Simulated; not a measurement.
# Fe2Nb2O8, a composed functional: a self-consistent calculation at fixed positions

Program: an electronic-structure code (development build), plane waves with its own PAW datasets. The cell is strained, with displaced atoms. It was generated, and needn't be a real material.

## Input

Lengths are in Å, energies in eV and positions fractional. Keys for the starting density, mixing and convergence are left out.

```yaml
crystal:
  lattice:
    - [-0.018953, 3.807924, 0.017632]
    - [6.354698, -1.934891, -0.138895]
    - [2.18034, -0.03926, -6.552569]
  atoms:
    - { symbol: Fe, position: [0.205678, 0.39316, 0.196412] }
    - { symbol: Fe, position: [0.795678, 0.60569, 0.799399] }
    - { symbol: Nb, position: [0.116422, 0.208976, 0.769722] }
    - { symbol: Nb, position: [0.893746, 0.794224, 0.234248] }
    - { symbol: O, position: [0.262084, 0.521526, 0.856713] }
    - { symbol: O, position: [0.728437, 0.47705, 0.149435] }
    - { symbol: O, position: [0.362415, 0.709657, 0.21235] }
    - { symbol: O, position: [0.638441, 0.281498, 0.807297] }
    - { symbol: O, position: [0.052319, 0.121706, 0.1314] }
    - { symbol: O, position: [0.956013, 0.890018, 0.866846] }
    - { symbol: O, position: [0.132245, 0.282312, 0.484681] }
    - { symbol: O, position: [0.868072, 0.737545, 0.502751] }
kpoints:
  mp_grid: { grid: [5, 3, 3], shift: [0.0, 0.5, 0.5] }
magnetization:
  spin_polarized: false
scf:
  occupations: { method: gaussian, width: 0.0536 }
  lower_state_search: "off"
hamiltonian:
  pseudopotentials: { kind: paw }
  xc: { exchange: r2scan, correlation: pbesol }
basis:
  ecutwfc: 500
```

## Result

- Free energy: -22684.6087 eV per cell, -1890.3841 eV per atom (its zero depends on the PAW datasets)
- Energy extrapolated to zero smearing: -22684.5970 eV per cell
- Valence electrons: 106
- k-points at the start of the run: 23
- Spin: not polarised

Electrons near each atom are the smooth valence density's integral over a sphere (radii in Å: Fe 1.40, Nb 1.40, O 0.95). The spheres may overlap, only waves up to 11 Å⁻¹ are summed, and the values aren't ionic charges.

| Atom | Electrons |
|---|---|
| Fe 1 | 16.20 |
| Fe 2 | 15.93 |
| Nb 3 | 11.84 |
| Nb 4 | 11.99 |
| O 5 | 5.69 |
| O 6 | 5.68 |
| O 7 | 5.82 |
| O 8 | 5.82 |
| O 9 | 5.75 |
| O 10 | 5.75 |
| O 11 | 5.74 |
| O 12 | 5.81 |

Long-wave Fourier components of the smooth valence density, as its integral over the cell times exp(-iG·r), in electrons:

| h k l | d, Å | Re | Im |
|---|---|---|---|
| 0 0 1 | 6.506 | 18.2 | -0.66 |
| 0 1 0 | 5.979 | -23.8 | -0.47 |
| 0 1 1 | 5.394 | -0.90 | -1.06 |
| 0 1 -1 | 3.812 | -9.55 | -1.74 |
| 1 -1 0 | 3.635 | 31.3 | 0.31 |
| 1 0 0 | 3.622 | 27.5 | -0.69 |
| 0 1 2 | 3.371 | 6.28 | -0.36 |
| 1 -1 -1 | 3.334 | -13.7 | 0.21 |
| 1 0 1 | 3.297 | -13.6 | -0.34 |
| 0 0 2 | 3.253 | -34.2 | 1.67 |
| 0 2 1 | 3.146 | 32.6 | -0.08 |
| 1 0 -1 | 3.046 | 14.5 | -0.36 |
| 1 -1 1 | 3.034 | 17.2 | -0.62 |
| 0 2 0 | 2.990 | -13.1 | 0.85 |

This state isn't known to be the ground state.
